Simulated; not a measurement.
# CoBr2, a composed functional: a self-consistent calculation at fixed positions

Program: an electronic-structure code (development build), plane waves with its own PAW datasets. The cell is a known structure type with other elements put in, at an estimated volume. It was generated, and needn't be a real material.

## Input

Lengths are in Å, energies in eV and positions fractional. Keys for the starting density, mixing and convergence are left out.

```yaml
crystal:
  lattice:
    - [0.014785, -1.928002, 3.127792]
    - [1.054623, -1.614057, -3.127792]
    - [5.346016, 1.614057, 3.127792]
  atoms:
    - { symbol: Co, position: [0.0, 0.0, 0.0] }
    - { symbol: Br, position: [0.75, 0.25, 0.75] }
    - { symbol: Br, position: [0.25, 0.75, 0.25] }
kpoints:
  mp_grid: { grid: [4, 4, 2], shift: [0, 0, 0] }
magnetization:
  spin_polarized: false
scf:
  occupations: { method: fermi_dirac, width: 0.0647 }
hamiltonian:
  pseudopotentials: { kind: paw }
  xc: { preset: r2scan0, exx: 0.122 }
basis:
  ecutwfc: 500
```

## Result

The hybrid ran on the mesh above. Its free energy and density were then corrected to a 6×6×3 mesh, by adding the change that an r2SCAN run showed between the two meshes.

- Free energy: -10715.5929 eV per cell, -3571.8643 eV per atom (its zero depends on the PAW datasets)
- Valence electrons: 31
- k-points at the start of the run: 14
- Spin: not polarised

Electrons near each atom are the smooth valence density's integral over a sphere (radii in Å: Co 1.39, Br 1.40). The spheres may overlap, only waves up to 11 Å⁻¹ are summed, and the values aren't ionic charges.

| Atom | Electrons |
|---|---|
| Co 1 | 16.15 |
| Br 2 | 6.06 |
| Br 3 | 6.06 |

Long-wave Fourier components of the smooth valence density, as the integral over the cell of the density times exp(-iG·r), in electrons:

| h k l | d, Å | Re | Im |
|---|---|---|---|
| 0 0 1 | 6.037 | 15.5 | 0.00 |
| 1 0 0 | 3.148 | 12.8 | 0.00 |
| 0 1 0 | 3.148 | 12.8 | 0.00 |
| 1 -1 1 | 3.128 | 12.8 | 0.00 |
| 0 0 2 | 3.019 | 6.85 | 0.00 |
| 1 0 1 | 3.015 | 6.84 | 0.00 |
| 0 1 -1 | 3.015 | 6.84 | 0.00 |
| 1 -1 0 | 2.994 | 6.86 | 0.00 |
| 0 1 1 | 2.611 | 15.8 | 0.00 |
| 1 0 -1 | 2.611 | 15.8 | 0.00 |
| 1 -1 2 | 2.601 | 15.7 | 0.00 |
| 1 0 2 | 2.398 | 11.0 | 0.00 |
| 0 1 -2 | 2.398 | 11.0 | 0.00 |
| 1 -1 -1 | 2.385 | 10.9 | 0.00 |

This state isn't known to be the ground state. Spin polarisation was switched off, and a magnetic state may lie much lower.
